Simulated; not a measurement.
# Ir3LaPd2H2O4In2, PBE: a self-consistent calculation at fixed positions

Program: an electronic-structure code (development build), plane waves with its own PAW datasets. The cell is a stack of two films. It was generated, and needn't be a real material.

## Input

Lengths are in Å, energies in eV and positions fractional. Keys for the starting density, mixing and convergence are left out.

```yaml
crystal:
  lattice:
    - [3.553545, 0.017288, 0.009705]
    - [-0.024445, -5.005213, 0.156322]
    - [0.029424, -0.33518, 11.309826]
  atoms:
    - { symbol: Ir, position: [0.632677, 0.069605, 0.345999] }
    - { symbol: Ir, position: [0.639188, 0.579044, 0.347375] }
    - { symbol: Ir, position: [0.631352, 0.822098, 0.085374] }
    - { symbol: La, position: [0.138775, 0.330839, 0.084543] }
    - { symbol: Pd, position: [0.128861, 0.825353, 0.259225] }
    - { symbol: Pd, position: [0.13819, 0.325055, 0.429063] }
    - { symbol: H, position: [0.294865, 0.054731, 0.809831] }
    - { symbol: H, position: [0.795846, 0.629036, 0.603925] }
    - { symbol: O, position: [0.298834, 0.855431, 0.858258] }
    - { symbol: O, position: [0.799656, 0.82533, 0.651004] }
    - { symbol: O, position: [0.296796, 0.316932, 0.742911] }
    - { symbol: O, position: [0.801452, 0.367512, 0.948132] }
    - { symbol: In, position: [0.305914, 0.106692, 0.597652] }
    - { symbol: In, position: [0.802301, 0.575462, 0.800325] }
kpoints:
  mp_grid: { grid: [5, 4, 2], shift: [0.5, 0.5, 0.0] }
magnetization:
  spin_polarized: false
scf:
  occupations: { method: cold, width: 0.0207 }
  lower_state_search: "off"
hamiltonian:
  pseudopotentials: { kind: paw }
  xc: pbe
basis:
  ecutwfc: 420
```

## Result

- Free energy: -69491.2940 eV per cell, -4963.6639 eV per atom (its zero depends on the PAW datasets)
- Energy extrapolated to zero smearing: -69491.2932 eV per cell
- Valence electrons: 150
- k-points at the start of the run: 20
- Spin: not polarised

Electrons near each atom are the smooth valence density's integral over a sphere (radii in Å: Ir 1.40, La 1.40, Pd 1.40, H 0.66, O 0.95, In 1.40). The spheres may overlap, only waves up to 11 Å⁻¹ are summed, and the values aren't ionic charges.

| Atom | Electrons |
|---|---|
| Ir 1 | 16.47 |
| Ir 2 | 16.61 |
| Ir 3 | 15.81 |
| La 4 | 8.59 |
| Pd 5 | 18.07 |
| Pd 6 | 18.20 |
| H 7 | 0.82 |
| H 8 | 0.70 |
| O 9 | 5.66 |
| O 10 | 5.72 |
| O 11 | 5.68 |
| O 12 | 5.83 |
| In 13 | 11.81 |
| In 14 | 11.73 |

Long-wave Fourier components of the smooth valence density, as its integral over the cell times exp(-iG·r), in electrons:

| h k l | d, Å | Re | Im |
|---|---|---|---|
| 0 0 1 | 11.294 | -13.6 | -27.7 |
| 0 0 2 | 5.647 | -14.4 | 20.6 |
| 0 1 0 | 4.998 | 2.00 | 5.44 |
| 0 1 1 | 4.677 | 5.93 | 10.3 |
| 0 1 -1 | 4.471 | -12.5 | 25.7 |
| 0 1 2 | 3.861 | 4.86 | -40.2 |
| 0 0 3 | 3.765 | 19.9 | -16.9 |
| 0 1 -2 | 3.635 | -10.5 | -4.92 |
| 1 0 0 | 3.553 | -2.16 | 2.24 |
| 1 0 1 | 3.395 | 2.36 | 12.7 |
| 1 0 -1 | 3.384 | -3.58 | 8.75 |
| 0 1 3 | 3.099 | -6.39 | 17.6 |
| 1 0 2 | 3.015 | -8.27 | -0.66 |
| 1 0 -2 | 3.000 | 6.28 | -1.15 |

This state isn't known to be the ground state.
